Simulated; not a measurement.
# Sb2V2O8, a composed functional: a self-consistent calculation at fixed positions

Program: an electronic-structure code (development build), plane waves with its own PAW datasets. The cell is a known structure type with other elements put in, at an estimated volume. It was generated, and needn't be a real material.

## Input

Lengths are in Å, energies in eV and positions fractional. Keys for the starting density, mixing and convergence are left out.

```yaml
crystal:
  lattice:
    - [-3.58723957, 3.58723957, 3.23406626]
    - [3.58723957, -3.58723957, 3.23406626]
    - [3.58723957, 3.58723957, -3.23406626]
  atoms:
    - { symbol: Sb, position: [0.875, 0.125, 0.75] }
    - { symbol: Sb, position: [0.125, 0.875, 0.25] }
    - { symbol: V, position: [0.625, 0.375, 0.25] }
    - { symbol: V, position: [0.375, 0.625, 0.75] }
    - { symbol: O, position: [0.28, 0.208, 0.072] }
    - { symbol: O, position: [0.208, 0.636, 0.928] }
    - { symbol: O, position: [0.636, 0.208, 0.428] }
    - { symbol: O, position: [0.208, 0.28, 0.572] }
    - { symbol: O, position: [0.72, 0.792, 0.928] }
    - { symbol: O, position: [0.792, 0.72, 0.428] }
    - { symbol: O, position: [0.364, 0.792, 0.572] }
    - { symbol: O, position: [0.792, 0.364, 0.072] }
kpoints:
  mp_grid: { grid: [4, 4, 4], shift: [0.0, 0.0, 0.0] }
magnetization:
  spin_polarized: false
scf:
  occupations: { method: tetrahedron }
  lower_state_search: "off"
hamiltonian:
  pseudopotentials: { kind: paw }
  xc: { exchange: slater, correlation: lyp }
basis:
  ecutwfc: 420
```

## Result

- Free energy: -22609.0456 eV per cell, -1884.0871 eV per atom (its zero depends on the PAW datasets)
- Valence electrons: 104
- k-points at the start of the run: 13
- Spin: not polarised

Electrons near each atom are the smooth valence density's integral over a sphere (radii in Å: Sb 1.40, V 1.40, O 0.95). The spheres may overlap, only waves up to 11 Å⁻¹ are summed, and the values aren't ionic charges.

| Atom | Electrons |
|---|---|
| Sb 1 | 12.69 |
| Sb 2 | 12.69 |
| V 3 | 15.41 |
| V 4 | 15.41 |
| O 5 | 5.68 |
| O 6 | 5.68 |
| O 7 | 5.68 |
| O 8 | 5.68 |
| O 9 | 5.68 |
| O 10 | 5.68 |
| O 11 | 5.68 |
| O 12 | 5.68 |

Long-wave Fourier components of the smooth valence density, as the integral over the cell of the density times exp(-iG·r), in electrons:

| h k l | d, Å | Re | Im |
|---|---|---|---|
| 0 1 0 | 4.804 | -1.95 | 0.00 |
| 0 1 -1 | 4.804 | 1.95 | 0.00 |
| 1 0 0 | 4.804 | -1.95 | 0.00 |
| 1 0 -1 | 4.804 | -1.95 | 0.00 |
| 1 -1 1 | 3.587 | -45.4 | 0.00 |
| 1 -1 -1 | 3.587 | 45.4 | 0.00 |
| 0 1 -2 | 2.874 | 9.34 | 0.00 |
| 1 0 1 | 2.874 | 9.34 | 0.00 |
| 1 -2 1 | 2.874 | 9.34 | 0.00 |
| 0 1 1 | 2.874 | -9.34 | 0.00 |
| 1 0 -2 | 2.874 | 9.34 | 0.00 |
| 1 -2 0 | 2.874 | 9.34 | 0.00 |
| 2 -1 0 | 2.874 | 9.34 | 0.00 |
| 2 -1 -1 | 2.874 | -9.34 | 0.00 |

This state isn't known to be the ground state.
